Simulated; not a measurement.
# RbDyCs2F6, PBE: a self-consistent calculation at fixed positions

Program: an electronic-structure code (development build), plane waves with its own PAW datasets. The cell is strained, with displaced atoms. It was generated, and needn't be a real material.

## Input

Lengths are in Å, energies in eV and positions fractional. Keys for the starting density, mixing and convergence are left out.

```yaml
crystal:
  lattice:
    - [-0.042187, 4.957231, 4.908762]
    - [4.73979, 0.059722, 4.806853]
    - [4.89366, 5.009192, -0.094148]
  atoms:
    - { symbol: Rb, position: [0.523679, 0.488692, 0.492225] }
    - { symbol: Dy, position: [0.975001, 0.012176, 0.016502] }
    - { symbol: Cs, position: [0.235466, 0.300035, 0.23505] }
    - { symbol: Cs, position: [0.76873, 0.766322, 0.729607] }
    - { symbol: F, position: [0.744851, 0.250117, 0.202789] }
    - { symbol: F, position: [0.227816, 0.762573, 0.232226] }
    - { symbol: F, position: [0.237791, 0.768229, 0.77271] }
    - { symbol: F, position: [0.759141, 0.227389, 0.773436] }
    - { symbol: F, position: [0.212041, 0.207246, 0.789114] }
    - { symbol: F, position: [0.797942, 0.770469, 0.197176] }
kpoints:
  mp_grid: { grid: [3, 3, 3], shift: [0.5, 0.5, 0.0] }
magnetization:
  spin_polarized: false
scf:
  occupations: { method: gaussian, width: 0.0355 }
  lower_state_search: "off"
hamiltonian:
  pseudopotentials: { kind: paw }
  xc: pbe
basis:
  ecutwfc: 420
```

## Result

- Free energy: -30074.8406 eV per cell, -3007.4841 eV per atom (its zero depends on the PAW datasets)
- Energy extrapolated to zero smearing: -30074.8234 eV per cell
- Valence electrons: 89
- k-points at the start of the run: 14
- Spin: not polarised

Electrons near each atom are the smooth valence density's integral over a sphere (radii in Å: Rb 1.40, Dy 1.40, Cs 1.40, F 0.96). The spheres may overlap, only waves up to 11 Å⁻¹ are summed, and the values aren't ionic charges.

| Atom | Electrons |
|---|---|
| Rb 1 | 7.51 |
| Dy 2 | 18.07 |
| Cs 3 | 6.68 |
| Cs 4 | 6.67 |
| F 5 | 6.73 |
| F 6 | 6.68 |
| F 7 | 6.67 |
| F 8 | 6.69 |
| F 9 | 6.70 |
| F 10 | 6.72 |

Long-wave Fourier components of the smooth valence density, as its integral over the cell times exp(-iG·r), in electrons:

| h k l | d, Å | Re | Im |
|---|---|---|---|
| 0 0 1 | 5.772 | 18.1 | -1.67 |
| 1 0 0 | 5.691 | 16.3 | 3.47 |
| 1 1 1 | 5.623 | 17.4 | 0.36 |
| 0 1 0 | 5.532 | 13.4 | -1.25 |
| 1 0 1 | 4.952 | 24.3 | 0.65 |
| 1 1 0 | 4.902 | 26.0 | 3.74 |
| 0 1 1 | 4.834 | 24.5 | 0.41 |
| 1 0 -1 | 3.513 | 16.4 | 3.34 |
| 1 1 2 | 3.499 | 16.3 | -2.19 |
| 2 1 1 | 3.488 | 15.5 | -0.16 |
| 0 1 -1 | 3.480 | 15.7 | -4.39 |
| 1 -1 0 | 3.420 | 13.8 | 0.90 |
| 1 2 1 | 3.375 | 15.1 | -4.27 |
| 1 0 2 | 3.006 | 11.9 | 0.58 |

This state isn't known to be the ground state.
